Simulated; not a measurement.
# Eu4S8Ge2, r2SCAN: a self-consistent calculation at fixed positions

Program: an electronic-structure code (development build), plane waves with its own PAW datasets. The cell is a known structure type with other elements put in, then strained and with its atoms displaced. It was generated, and needn't be a real material.

## Input

Lengths are in Å, energies in eV and positions fractional. Keys for the starting density, mixing and convergence are left out.

```yaml
crystal:
  lattice:
    - [6.654519, -0.003149, -0.022182]
    - [-0.00319, 6.756496, -0.024773]
    - [-2.52175, -0.026852, 7.700508]
  atoms:
    - { symbol: Eu, position: [0.774074, 0.201606, 0.103505] }
    - { symbol: Eu, position: [0.272851, 0.719204, 0.908606] }
    - { symbol: Eu, position: [0.749899, 0.191007, 0.565751] }
    - { symbol: Eu, position: [0.239022, 0.700574, 0.411344] }
    - { symbol: S, position: [0.064822, 0.310784, 0.374538] }
    - { symbol: S, position: [0.925033, 0.80261, 0.634712] }
    - { symbol: S, position: [0.097193, 0.287188, 0.932621] }
    - { symbol: S, position: [0.917936, 0.80179, 0.086498] }
    - { symbol: S, position: [0.505513, 0.500182, 0.254305] }
    - { symbol: S, position: [0.498516, 0.976296, 0.721596] }
    - { symbol: Ge, position: [0.213951, 0.266692, 0.179633] }
    - { symbol: Ge, position: [0.717507, 0.764789, 0.820251] }
    - { symbol: S, position: [0.483331, 0.985945, 0.29379] }
    - { symbol: S, position: [0.564324, 0.472203, 0.728664] }
kpoints:
  mp_grid: { grid: [3, 3, 3], shift: [0.5, 0.5, 0.5] }
magnetization:
  spin_polarized: false
scf:
  occupations: { method: fermi_dirac }
  lower_state_search: standard
hamiltonian:
  pseudopotentials: { kind: paw }
  xc: r2scan
basis:
  ecutwfc: 500
```

## Result

- Free energy: -50961.2285 eV per cell, -3640.0878 eV per atom (its zero depends on the PAW datasets)
- Energy extrapolated to zero smearing: -50960.9351 eV per cell
- Valence electrons: 144
- k-points at the start of the run: 14
- Spin: not polarised

Electrons near each atom are the smooth valence density's integral over a sphere (radii in Å: Eu 1.40, S 1.32, Ge 1.40). The spheres may overlap, only waves up to 11 Å⁻¹ are summed, and the values aren't ionic charges.

| Atom | Electrons |
|---|---|
| Eu 1 | 14.83 |
| Eu 2 | 14.70 |
| Eu 3 | 14.75 |
| Eu 4 | 14.71 |
| S 5 | 5.58 |
| S 6 | 5.40 |
| S 7 | 5.70 |
| S 8 | 5.45 |
| S 9 | 5.33 |
| S 10 | 5.61 |
| Ge 11 | 13.73 |
| Ge 12 | 13.65 |
| S 13 | 5.34 |
| S 14 | 5.39 |

Long-wave Fourier components of the smooth valence density, as its integral over the cell times exp(-iG·r), in electrons:

| h k l | d, Å | Re | Im |
|---|---|---|---|
| 0 0 1 | 7.692 | 7.94 | -3.26 |
| 0 1 0 | 6.756 | 2.46 | 0.99 |
| 1 0 0 | 6.317 | -0.78 | 1.60 |
| 1 0 -1 | 5.870 | 25.2 | 5.40 |
| 0 1 -1 | 5.095 | 25.5 | -2.65 |
| 0 1 1 | 5.058 | -27.0 | 4.73 |
| 1 -1 0 | 4.622 | -18.6 | 25.2 |
| 1 1 0 | 4.607 | 18.6 | 9.21 |
| 1 1 -1 | 4.437 | -9.60 | -4.94 |
| 1 -1 -1 | 4.426 | 9.78 | 1.82 |
| 1 0 1 | 4.268 | -16.6 | -8.98 |
| 1 0 -2 | 3.869 | -14.4 | 5.77 |
| 0 0 2 | 3.846 | -3.26 | 0.60 |
| 1 -1 1 | 3.618 | 17.5 | 6.62 |

This state isn't known to be the ground state.
